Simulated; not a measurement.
# NiO2H2, HSE06: a self-consistent calculation at fixed positions

Program: an electronic-structure code (development build), plane waves with its own PAW datasets. The cell is strained, with displaced atoms. It was generated, and needn't be a real material.

## Input

Lengths are in Å, energies in eV and positions fractional. Keys for the starting density, mixing and convergence are left out.

```yaml
crystal:
  lattice:
    - [3.215099, 0.050844, 0.011007]
    - [-1.563518, 2.691815, -0.001621]
    - [0.016214, 0.006604, 4.662173]
  atoms:
    - { symbol: Ni, position: [0.993454, 0.991738, 0.998415], spin: 2.0 }
    - { symbol: O, position: [0.333858, 0.660168, 0.215141] }
    - { symbol: O, position: [0.665862, 0.327126, 0.797386] }
    - { symbol: H, position: [0.34787, 0.701821, 0.438461] }
    - { symbol: H, position: [0.674582, 0.32863, 0.526169] }
kpoints:
  mp_grid: { grid: [4, 4, 2], shift: [0, 0, 0] }
magnetization:
  spin_polarized: true
scf:
  occupations: { method: fermi_dirac, width: 0.0742 }
hamiltonian:
  pseudopotentials: { kind: paw }
  xc: hse06
basis:
  ecutwfc: 420
```

## Result

The hybrid ran on the mesh above. Its free energy and density were then corrected to a 6×7×4 mesh, by adding the change that a PBE run showed between the two meshes.

- Free energy: -7003.5494 eV per cell, -1400.7099 eV per atom (its zero depends on the PAW datasets)
- Valence electrons: 32
- k-points at the start of the run: 20
- Spin: collinear
- Total spin moment of the cell: about 2.0 μB

Electrons near each atom are the smooth valence density's integral over a sphere (radii in Å: Ni 1.38, O 0.95, H 0.66). The spheres may overlap, only waves up to 11 Å⁻¹ are summed, and the values aren't ionic charges. The spin moments are the program's own, from other spheres that don't overlap.

| Atom | Electrons | Spin moment, μB |
|---|---|---|
| Ni 1 | 17.55 | 1.72 |
| O 2 | 5.82 | 0.06 |
| O 3 | 5.69 | 0.09 |
| H 4 | 0.87 | 0.00 |
| H 5 | 0.57 | 0.00 |

Long-wave Fourier components of the smooth valence density, as its integral over the cell times exp(-iG·r), in electrons:

| h k l | d, Å | Re | Im |
|---|---|---|---|
| 0 0 1 | 4.662 | 17.0 | -0.10 |
| 1 0 0 | 2.806 | 8.23 | 0.53 |
| 1 -1 0 | 2.728 | 8.18 | 0.04 |
| 0 1 0 | 2.716 | 8.28 | 0.57 |
| 1 0 1 | 2.412 | 4.90 | 0.93 |
| 1 0 -1 | 2.396 | 17.8 | 0.48 |
| 1 -1 1 | 2.359 | 17.7 | -0.34 |
| 1 -1 -1 | 2.350 | 4.95 | -0.30 |
| 0 1 1 | 2.350 | 17.5 | 0.75 |
| 0 1 -1 | 2.344 | 4.82 | -0.09 |
| 0 0 2 | 2.331 | 5.88 | 0.87 |
| 1 0 2 | 1.800 | 9.72 | 0.60 |
| 1 0 -2 | 1.786 | 13.4 | 0.71 |
| 1 -1 2 | 1.776 | 13.2 | -0.56 |

This state isn't known to be the ground state.
